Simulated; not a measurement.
# ScLi, PBE: a self-consistent calculation at fixed positions

Program: an electronic-structure code (development build), plane waves with its own PAW datasets. The cell is a known structure type with other elements put in, at an estimated volume. It was generated, and needn't be a real material.

## Input

Lengths are in Å, energies in eV and positions fractional. Keys for the starting density, mixing and convergence are left out.

```yaml
crystal:
  lattice:
    - [3.217169, 0.0, 0.0]
    - [0.0, 3.217169, 0.0]
    - [0.0, 0.0, 3.217169]
  atoms:
    - { symbol: Sc, position: [0.5, 0.5, 0.5] }
    - { symbol: Li, position: [0.0, 0.0, 0.0] }
kpoints:
  mp_grid: { grid: [6, 6, 6], shift: [0.0, 0.0, 0.0] }
magnetization:
  spin_polarized: false
scf:
  occupations: { method: fermi_dirac }
  lower_state_search: "off"
hamiltonian:
  pseudopotentials: { kind: paw }
  xc: pbe
basis:
  ecutwfc: 420
```

## Result

- Free energy: -2339.7999 eV per cell, -1169.8999 eV per atom (its zero depends on the PAW datasets)
- Energy extrapolated to zero smearing: -2339.7546 eV per cell
- Valence electrons: 14
- k-points at the start of the run: 20
- Spin: not polarised

Electrons near each atom are the smooth valence density's integral over a sphere (radii in Å: Sc 1.40, Li 1.40). The spheres may overlap, only waves up to 11 Å⁻¹ are summed, and the values aren't ionic charges.

| Atom | Electrons |
|---|---|
| Sc 1 | 9.56 |
| Li 2 | 3.12 |

Long-wave Fourier components of the smooth valence density, as its integral over the cell times exp(-iG·r), in electrons:

| h k l | d, Å | Re | Im |
|---|---|---|---|
| 0 0 1 | 3.217 | -4.66 | 0.00 |
| 0 1 0 | 3.217 | -4.66 | 0.00 |
| 1 0 0 | 3.217 | -4.66 | 0.00 |
| 0 1 1 | 2.275 | 6.39 | 0.00 |
| 0 1 -1 | 2.275 | 6.39 | 0.00 |
| 1 0 1 | 2.275 | 6.39 | 0.00 |
| 1 0 -1 | 2.275 | 6.39 | 0.00 |
| 1 1 0 | 2.275 | 6.39 | 0.00 |
| 1 -1 0 | 2.275 | 6.39 | 0.00 |
| 1 1 1 | 1.857 | -2.34 | 0.00 |
| 1 1 -1 | 1.857 | -2.34 | 0.00 |
| 1 -1 1 | 1.857 | -2.34 | 0.00 |
| 1 -1 -1 | 1.857 | -2.34 | 0.00 |
| 0 0 2 | 1.609 | 4.13 | 0.00 |

This state isn't known to be the ground state.
